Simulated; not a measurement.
# Fe4O8Ag4, PBE +U: a self-consistent calculation at fixed positions

Program: an electronic-structure code (development build), plane waves with its own PAW datasets. The cell matches entry 2105341 of the Crystallography Open Database, at 1.048 times its volume per atom.

## Input

Lengths are in Å, energies in eV and positions fractional. Keys for the starting density, mixing and convergence are left out.

```yaml
crystal:
  lattice:
    - [6.17385124, 0.0, 0.0]
    - [-1.54346281, 2.67335479, 0.0]
    - [0.0, 0.0, 12.59047157]
  atoms:
    - { symbol: Fe, position: [0.0, 0.0, 0.0] }
    - { symbol: Fe, position: [0.5, 0.0, 0.0] }
    - { symbol: Fe, position: [0.0, 0.0, 0.5] }
    - { symbol: Fe, position: [0.5, 0.0, 0.5] }
    - { symbol: O, position: [0.16665, 0.6667, 0.0833] }
    - { symbol: O, position: [0.66665, 0.6667, 0.0833] }
    - { symbol: O, position: [0.3333, 0.3333, 0.5833] }
    - { symbol: O, position: [0.8333, 0.3333, 0.5833] }
    - { symbol: O, position: [0.16665, 0.6667, 0.4167] }
    - { symbol: O, position: [0.66665, 0.6667, 0.4167] }
    - { symbol: O, position: [0.33335, 0.3334, 0.9167] }
    - { symbol: O, position: [0.83335, 0.3334, 0.9167] }
    - { symbol: Ag, position: [0.16665, 0.6667, 0.25] }
    - { symbol: Ag, position: [0.66665, 0.6667, 0.25] }
    - { symbol: Ag, position: [0.3333, 0.3333, 0.75] }
    - { symbol: Ag, position: [0.8333, 0.3333, 0.75] }
kpoints:
  mp_grid: { grid: [4, 7, 2], shift: [0.0, 0.0, 0.0] }
magnetization:
  spin_polarized: true
scf:
  occupations: { method: gaussian, width: 0.0123 }
hamiltonian:
  pseudopotentials: { kind: paw }
  xc: pbe
  hubbard:
    projectors: all-electron-ortho-atomic
    sites: [{ species: Fe, l: d, u_eff: 3.78 }]
basis:
  ecutwfc: 420
```

## Result

- Free energy: -52810.8740 eV per cell, -3300.6796 eV per atom (its zero depends on the PAW datasets)
- Energy extrapolated to zero smearing: -52810.8740 eV per cell
- Valence electrons: 188
- k-points at the start of the run: 30 (the crystal's symmetry wasn't imposed)
- Spin: collinear
- Total spin moment of the cell: about 0.0 μB

Electrons near each atom are the smooth valence density's integral over a sphere (radii in Å: Fe 1.40, O 0.95, Ag 1.40). The spheres may overlap, only waves up to 11 Å⁻¹ are summed, and the values aren't ionic charges. The spin moments are the program's own, from other spheres that don't overlap.

| Atom | Electrons | Spin moment, μB |
|---|---|---|
| Fe 1 | 15.53 | 3.93 |
| Fe 2 | 15.53 | -3.93 |
| Fe 3 | 15.53 | -3.93 |
| Fe 4 | 15.53 | 3.93 |
| O 5 | 5.68 | 0.09 |
| O 6 | 5.68 | -0.09 |
| O 7 | 5.68 | 0.09 |
| O 8 | 5.68 | -0.09 |
| O 9 | 5.68 | -0.09 |
| O 10 | 5.68 | 0.09 |
| O 11 | 5.68 | -0.09 |
| O 12 | 5.68 | 0.09 |
| Ag 13 | 18.09 | 0.00 |
| Ag 14 | 18.09 | 0.00 |
| Ag 15 | 18.09 | 0.00 |
| Ag 16 | 18.09 | 0.00 |

Long-wave Fourier components of the smooth valence density, as its integral over the cell times exp(-iG·r), in electrons:

| h k l | d, Å | Re | Im |
|---|---|---|---|
| 0 0 2 | 6.295 | 11.9 | 0.00 |
| 0 0 4 | 3.148 | 79.7 | 0.00 |
| 2 0 0 | 2.673 | 2.16 | -0.01 |
| 2 -1 0 | 2.673 | 2.16 | -0.01 |
| 0 1 0 | 2.673 | 2.17 | 0.00 |
| 2 0 1 | 2.615 | -53.0 | -0.01 |
| 2 0 -1 | 2.615 | 53.0 | 0.02 |
| 2 -1 1 | 2.615 | 53.0 | 0.02 |
| 2 -1 -1 | 2.615 | -53.0 | -0.02 |
| 0 1 1 | 2.615 | 53.0 | 0.00 |
| 0 1 -1 | 2.615 | -53.0 | 0.00 |
| 2 0 2 | 2.461 | 53.1 | 0.01 |
| 2 0 -2 | 2.461 | 53.1 | 0.00 |
| 2 -1 2 | 2.461 | 53.1 | 0.00 |

This state isn't known to be the ground state.
